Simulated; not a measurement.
# O8RbCr4, PBE +U: a self-consistent calculation at fixed positions

Program: an electronic-structure code (development build), plane waves with its own PAW datasets. The cell matches entry 1525024 of the Crystallography Open Database, at 1.035 times its volume per atom.

## Input

Lengths are in Å, energies in eV and positions fractional. Keys for the starting density, mixing and convergence are left out.

```yaml
crystal:
  lattice:
    - [7.0712887, 1.49204647, 0.0]
    - [7.0712887, -1.49204647, 0.0]
    - [7.02618338, 0.0, -7.02618338]
  atoms:
    - { symbol: O, position: [0.162, 0.162, 0.377] }
    - { symbol: O, position: [0.838, 0.838, 0.623] }
    - { symbol: O, position: [0.153, 0.153, 0.642] }
    - { symbol: O, position: [0.847, 0.847, 0.358] }
    - { symbol: Rb, position: [0.5, 0.5, 0.0] }
    - { symbol: O, position: [0.54, 0.54, 0.299] }
    - { symbol: O, position: [0.46, 0.46, 0.701] }
    - { symbol: Cr, position: [0.163, 0.163, 0.184] }
    - { symbol: Cr, position: [0.837, 0.837, 0.816] }
    - { symbol: O, position: [0.205, 0.205, 0.949] }
    - { symbol: O, position: [0.795, 0.795, 0.051] }
    - { symbol: Cr, position: [0.347, 0.347, 0.489] }
    - { symbol: Cr, position: [0.653, 0.653, 0.511] }
kpoints:
  mp_grid: { grid: [6, 6, 3], shift: [0.5, 0.5, 0.5] }
magnetization:
  spin_polarized: true
scf:
  occupations: { method: fermi_dirac }
hamiltonian:
  pseudopotentials: { kind: paw }
  xc: pbe
  hubbard:
    projectors: all-electron-ortho-atomic
    sites: [{ species: Cr, l: d, u_eff: 3.56 }]
basis:
  ecutwfc: 420
```

## Result

- Free energy: -21312.5578 eV per cell, -1639.4275 eV per atom (its zero depends on the PAW datasets)
- Energy extrapolated to zero smearing: -21312.5110 eV per cell
- Valence electrons: 113
- k-points at the start of the run: 33
- Spin: collinear
- Total spin moment of the cell: about 9.0 μB

Electrons near each atom are the smooth valence density's integral over a sphere (radii in Å: O 0.95, Rb 1.40, Cr 1.40). The spheres may overlap, only waves up to 11 Å⁻¹ are summed, and the values aren't ionic charges. The spin moments are the program's own, from other spheres that don't overlap.

| Atom | Electrons | Spin moment, μB |
|---|---|---|
| O 1 | 5.71 | -0.27 |
| O 2 | 5.71 | -0.27 |
| O 3 | 5.71 | -0.11 |
| O 4 | 5.71 | -0.11 |
| Rb 5 | 7.51 | 0.00 |
| O 6 | 5.71 | -0.27 |
| O 7 | 5.71 | -0.27 |
| Cr 8 | 14.30 | 2.11 |
| Cr 9 | 14.30 | 2.11 |
| O 10 | 5.71 | -0.11 |
| O 11 | 5.71 | -0.11 |
| Cr 12 | 14.24 | 2.17 |
| Cr 13 | 14.24 | 2.17 |

Long-wave Fourier components of the smooth valence density, as the integral over the cell of the density times exp(-iG·r), in electrons:

| h k l | d, Å | Re | Im |
|---|---|---|---|
| 1 1 1 | 7.071 | -15.5 | 0.00 |
| 0 0 1 | 7.026 | -15.5 | 0.00 |
| 1 1 0 | 5.000 | -20.6 | 0.00 |
| 1 1 2 | 4.968 | -20.8 | 0.00 |
| 2 2 2 | 3.536 | 9.99 | 0.00 |
| 0 0 2 | 3.513 | 9.43 | 0.00 |
| 2 2 1 | 3.166 | 28.9 | 0.00 |
| 1 1 -1 | 3.154 | 18.3 | 0.00 |
| 2 2 3 | 3.150 | 18.1 | 0.00 |
| 1 1 3 | 3.138 | 28.9 | 0.00 |
| 0 1 0 | 2.860 | -1.24 | 0.00 |
| 1 0 0 | 2.860 | -1.24 | 0.00 |
| 0 1 1 | 2.858 | -1.33 | 0.00 |
| 1 0 1 | 2.858 | -1.33 | 0.00 |

This state isn't known to be the ground state.
